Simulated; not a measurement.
# Cl4O4Hg6, r2SCAN: a self-consistent calculation at fixed positions

Program: an electronic-structure code (development build), plane waves with its own PAW datasets. The cell is a known structure type with other elements put in, at an estimated volume. It was generated, and needn't be a real material.

## Input

Lengths are in Å, energies in eV and positions fractional. Keys for the starting density, mixing and convergence are left out.

```yaml
crystal:
  lattice:
    - [-4.228465, 4.228465, 4.228465]
    - [4.228465, -4.228465, 4.228465]
    - [4.228465, 4.228465, -4.228465]
  atoms:
    - { symbol: Cl, position: [0.044, 0.044, 0.044] }
    - { symbol: Cl, position: [0.5, 0.0, 0.456] }
    - { symbol: Cl, position: [0.456, 0.5, 0.0] }
    - { symbol: Cl, position: [0.0, 0.456, 0.5] }
    - { symbol: O, position: [0.536, 0.536, 0.536] }
    - { symbol: O, position: [0.5, 0.0, 0.964] }
    - { symbol: O, position: [0.964, 0.5, 0.0] }
    - { symbol: O, position: [0.0, 0.964, 0.5] }
    - { symbol: Hg, position: [0.25, 0.548, 0.298] }
    - { symbol: Hg, position: [0.75, 0.952, 0.202] }
    - { symbol: Hg, position: [0.298, 0.25, 0.548] }
    - { symbol: Hg, position: [0.202, 0.75, 0.952] }
    - { symbol: Hg, position: [0.548, 0.298, 0.25] }
    - { symbol: Hg, position: [0.952, 0.202, 0.75] }
kpoints:
  mp_grid: { grid: [3, 3, 3], shift: [0.5, 0.5, 0.5] }
magnetization:
  spin_polarized: false
scf:
  occupations: { method: fermi_dirac }
  lower_state_search: "off"
hamiltonian:
  pseudopotentials: { kind: paw }
  xc: r2scan
basis:
  ecutwfc: 500
```

## Result

- Free energy: -89569.9570 eV per cell, -6397.8541 eV per atom (its zero depends on the PAW datasets)
- Energy extrapolated to zero smearing: -89569.9568 eV per cell
- Valence electrons: 172
- k-points at the start of the run: 4
- Spin: not polarised

Electrons near each atom are the smooth valence density's integral over a sphere (radii in Å: Cl 1.28, O 0.95, Hg 1.40). The spheres may overlap, only waves up to 11 Å⁻¹ are summed, and the values aren't ionic charges.

| Atom | Electrons |
|---|---|
| Cl 1 | 6.21 |
| Cl 2 | 6.21 |
| Cl 3 | 6.21 |
| Cl 4 | 6.21 |
| O 5 | 5.44 |
| O 6 | 5.44 |
| O 7 | 5.44 |
| O 8 | 5.44 |
| Hg 9 | 18.43 |
| Hg 10 | 18.43 |
| Hg 11 | 18.43 |
| Hg 12 | 18.43 |
| Hg 13 | 18.43 |
| Hg 14 | 18.43 |

Long-wave Fourier components of the smooth valence density, as its integral over the cell times exp(-iG·r), in electrons:

| h k l | d, Å | Re | Im |
|---|---|---|---|
| 0 0 1 | 5.980 | 0.00 | -23.5 |
| 0 1 0 | 5.980 | 0.00 | -23.5 |
| 0 1 -1 | 5.980 | 0.00 | 23.5 |
| 1 0 0 | 5.980 | 0.00 | -23.5 |
| 1 0 -1 | 5.980 | 0.00 | -23.5 |
| 1 -1 0 | 5.980 | 0.00 | 23.5 |
| 1 1 -1 | 4.229 | -26.8 | 0.00 |
| 1 -1 1 | 4.229 | -26.8 | 0.00 |
| 1 -1 -1 | 4.229 | -26.8 | 0.00 |
| 0 2 -1 | 3.453 | -14.4 | 30.2 |
| 1 1 0 | 3.453 | 14.4 | 30.2 |
| 1 1 -2 | 3.453 | -14.4 | -30.2 |
| 2 0 -1 | 3.453 | 14.4 | -30.2 |
| 0 1 1 | 3.453 | 14.4 | 30.2 |

This state isn't known to be the ground state.
